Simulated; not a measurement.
# Y3Ag3Mg3, r2SCAN: a self-consistent calculation at fixed positions

Program: an electronic-structure code (development build), plane waves with its own PAW datasets. The cell is a slab in vacuum. It was generated, and needn't be a real material.

## Input

Lengths are in Å, energies in eV and positions fractional. Keys for the starting density, mixing and convergence are left out.

```yaml
crystal:
  lattice:
    - [7.462852, 0.0, 0.0]
    - [-3.632078, 7.605785, 0.0]
    - [0.0, 0.0, 19.75881537]
  atoms:
    - { symbol: "Y", position: [0.392512, 0.358993, 0.43018773] }
    - { symbol: "Y", position: [0.500883, 0.821552, 0.5265343] }
    - { symbol: "Y", position: [0.965283, 0.518712, 0.45255302] }
    - { symbol: Ag, position: [0.595471, 0.192738, 0.50266712] }
    - { symbol: Ag, position: [0.218011, 0.438807, 0.55633448] }
    - { symbol: Ag, position: [0.931047, 0.816423, 0.53093743] }
    - { symbol: Mg, position: [0.615751, 0.471091, 0.56981227] }
    - { symbol: Mg, position: [0.225227, 0.947637, 0.44271309] }
    - { symbol: Mg, position: [0.94077, 0.114986, 0.49113814] }
kpoints:
  mp_grid: { grid: [3, 3, 1], shift: [0.0, 0.5, 0.0] }
magnetization:
  spin_polarized: false
scf:
  occupations: { method: fermi_dirac }
  lower_state_search: "off"
hamiltonian:
  pseudopotentials: { kind: paw }
  xc: r2scan
efield:
  axis: 3
  dipole_correction: true
basis:
  ecutwfc: 500
```

## Result

- Free energy: -40164.1976 eV per cell, -4462.6886 eV per atom (its zero depends on the PAW datasets)
- Energy extrapolated to zero smearing: -40164.0749 eV per cell
- Valence electrons: 120
- k-points at the start of the run: 5
- Spin: not polarised

Electrons near each atom are the smooth valence density's integral over a sphere (radii in Å: Y 1.40, Ag 1.40, Mg 1.40). The spheres may overlap, only waves up to 11 Å⁻¹ are summed, and the values aren't ionic charges.

| Atom | Electrons |
|---|---|
| Y 1 | 8.76 |
| Y 2 | 8.69 |
| Y 3 | 8.69 |
| Ag 4 | 18.17 |
| Ag 5 | 18.05 |
| Ag 6 | 18.08 |
| Mg 7 | 8.86 |
| Mg 8 | 8.93 |
| Mg 9 | 8.92 |

Long-wave Fourier components of the smooth valence density, as the integral over the cell of the density times exp(-iG·r), in electrons:

| h k l | d, Å | Re | Im |
|---|---|---|---|
| 0 0 1 | 19.759 | -114 | 4.72 |
| 0 0 2 | 9.879 | 96.1 | -9.30 |
| 0 1 0 | 7.606 | -7.39 | -9.53 |
| 0 1 1 | 7.098 | 2.14 | 3.14 |
| 0 1 -1 | 7.098 | 8.38 | 14.7 |
| 1 0 0 | 6.734 | 0.89 | -3.27 |
| 1 -1 0 | 6.665 | 6.54 | -9.07 |
| 0 0 3 | 6.586 | -72.0 | 13.3 |
| 1 0 1 | 6.374 | -4.19 | 1.08 |
| 1 0 -1 | 6.374 | 1.60 | 2.62 |
| 1 -1 1 | 6.316 | -11.3 | 12.7 |
| 1 -1 -1 | 6.316 | 0.71 | 4.25 |
| 0 1 2 | 6.027 | 6.28 | 3.12 |
| 0 1 -2 | 6.027 | -5.27 | -17.7 |

This state isn't known to be the ground state.
